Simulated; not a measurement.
# RhN2Be2, PBE +U with spin-orbit coupling: a self-consistent calculation at fixed positions

Program: an electronic-structure code (development build), plane waves with its own PAW datasets. The cell is a known structure type with other elements put in, then strained and with its atoms displaced. It was generated, and needn't be a real material.

## Input

Lengths are in Å, energies in eV and positions fractional. Keys for the starting density, mixing and convergence are left out.

```yaml
crystal:
  lattice:
    - [1.429871, 2.499231, 0.00318]
    - [-1.496127, 2.537484, 0.000428]
    - [0.004737, 0.003586, 5.129949]
  atoms:
    - { symbol: Rh, position: [0.992576, 0.995133, 0.00079], spin: 1, spin_axis: [0.49659, 0.86798, 0.0011] }
    - { symbol: "N", position: [0.316084, 0.351624, 0.275413] }
    - { symbol: "N", position: [0.678095, 0.666126, 0.720615] }
    - { symbol: Be, position: [0.340713, 0.352907, 0.615521] }
    - { symbol: Be, position: [0.686554, 0.651708, 0.39298] }
kpoints:
  mp_grid: { grid: [7, 7, 4], shift: [0.0, 0.0, 0.0] }
magnetization:
  noncollinear: true
  spin_orbit: true
scf:
  occupations: { method: fermi_dirac }
hamiltonian:
  pseudopotentials: { kind: paw_fr }
  xc: pbe
  hubbard:
    projectors: all-electron-ortho-atomic
    sites: [{ species: Rh, l: d, u_eff: 0.85 }]
basis:
  ecutwfc: 420
```

## Result

- Free energy: -7357.7723 eV per cell, -1471.5545 eV per atom (its zero depends on the PAW datasets)
- Energy extrapolated to zero smearing: -7357.7421 eV per cell
- Valence electrons: 31
- k-points at the start of the run: 196
- Spin: spinor wavefunctions
- Total spin moment of the cell: about (0.3, 0.6, 0.0) μB

Electrons near each atom are the smooth valence density's integral over a sphere (radii in Å: Rh 1.40, N 1.02, Be 1.31). The spheres may overlap, only waves up to 11 Å⁻¹ are summed, and the values aren't ionic charges. The spin moments are the program's own, under a smooth weight round each atom that overlaps its neighbours', so an atom can show some of a neighbour's spin and they needn't add up to the total.

| Atom | Electrons | Spin moment (x, y, z), μB |
|---|---|---|
| Rh 1 | 16.56 | 0.23, 0.41, 0.00 |
| N 2 | 5.11 | 0.06, 0.10, 0.00 |
| N 3 | 5.14 | 0.05, 0.09, 0.00 |
| Be 4 | 3.81 | 0.03, 0.05, 0.00 |
| Be 5 | 3.86 | 0.03, 0.06, 0.00 |

Eigenvalues of the Hubbard occupation matrices (spin and orbital together):

- Rh 1 4d: 0.41 0.42 0.66 0.69 0.97 0.97 0.98 0.98 0.98 0.98

Long-wave Fourier components of the smooth valence density, as its integral over the cell times exp(-iG·r), in electrons:

| h k l | d, Å | Re | Im |
|---|---|---|---|
| 0 0 1 | 5.130 | 10.8 | -0.04 |
| 0 0 2 | 2.565 | 3.89 | -0.25 |
| 0 1 0 | 2.559 | 5.46 | 0.48 |
| 1 1 0 | 2.518 | 5.65 | 0.84 |
| 1 0 0 | 2.501 | 6.25 | 0.41 |
| 0 1 -1 | 2.291 | 12.9 | -0.04 |
| 0 1 1 | 2.289 | 4.90 | 0.35 |
| 1 1 1 | 2.261 | 12.6 | 0.48 |
| 1 1 -1 | 2.259 | 4.63 | 0.83 |
| 1 0 1 | 2.250 | 4.23 | 0.14 |
| 1 0 -1 | 2.246 | 12.7 | 0.46 |
| 0 1 -2 | 1.812 | 6.34 | 0.17 |
| 0 1 2 | 1.811 | 8.49 | 0.04 |
| 1 1 2 | 1.798 | 6.14 | 0.36 |

This state isn't known to be the ground state.
